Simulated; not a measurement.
# Ta2B2, PBE with spin-orbit coupling: a self-consistent calculation at fixed positions

Program: an electronic-structure code (development build), plane waves with its own PAW datasets. The cell matches entry 2310099 of the Crystallography Open Database, at 0.994 times its volume per atom.

## Input

Lengths are in Å, energies in eV and positions fractional. Keys for the starting density, mixing and convergence are left out.

```yaml
crystal:
  lattice:
    - [1.63453609, 4.32533375, 0.0]
    - [1.63453609, -4.32533375, 0.0]
    - [0.0, 0.0, -3.15032383]
  atoms:
    - { symbol: Ta, position: [0.146, 0.854, 0.75] }
    - { symbol: Ta, position: [0.854, 0.146, 0.25] }
    - { symbol: B, position: [0.44, 0.56, 0.75] }
    - { symbol: B, position: [0.56, 0.44, 0.25] }
kpoints:
  mp_grid: { grid: [6, 6, 6], shift: [0.5, 0.5, 0.5] }
magnetization:
  noncollinear: true
  spin_orbit: true
scf:
  occupations: { method: fermi_dirac }
hamiltonian:
  pseudopotentials: { kind: paw_fr }
  xc: pbe
basis:
  ecutwfc: 420
```

## Result

- Free energy: -20224.7748 eV per cell, -5056.1937 eV per atom (its zero depends on the PAW datasets)
- Energy extrapolated to zero smearing: -20224.7611 eV per cell
- Valence electrons: 32
- k-points at the start of the run: 36
- Spin: spinor wavefunctions, with every site's spin moment under 0.01 μB

Electrons near each atom are the smooth valence density's integral over a sphere (radii in Å: Ta 1.40, B 1.15). The spheres may overlap, only waves up to 11 Å⁻¹ are summed, and the values aren't ionic charges.

| Atom | Electrons |
|---|---|
| Ta 1 | 11.57 |
| Ta 2 | 11.57 |
| B 3 | 3.24 |
| B 4 | 3.24 |

Long-wave Fourier components of the smooth valence density, as its integral over the cell times exp(-iG·r), in electrons:

| h k l | d, Å | Re | Im |
|---|---|---|---|
| 1 -1 0 | 4.325 | -1.79 | 0.00 |
| 0 1 0 | 3.058 | 5.53 | 0.00 |
| 1 0 0 | 3.058 | 5.53 | 0.00 |
| 1 -1 1 | 2.546 | 8.71 | 0.00 |
| 1 -1 -1 | 2.546 | -8.71 | 0.00 |
| 0 1 1 | 2.194 | -7.04 | 0.00 |
| 0 1 -1 | 2.194 | 7.04 | 0.00 |
| 1 0 1 | 2.194 | 7.04 | 0.00 |
| 1 0 -1 | 2.194 | -7.04 | 0.00 |
| 2 -2 0 | 2.163 | -6.83 | 0.00 |
| 1 -2 0 | 2.163 | -7.93 | 0.00 |
| 2 -1 0 | 2.163 | -7.93 | 0.00 |
| 2 -2 1 | 1.783 | -3.21 | 0.00 |
| 2 -2 -1 | 1.783 | 3.21 | 0.00 |

This state isn't known to be the ground state.
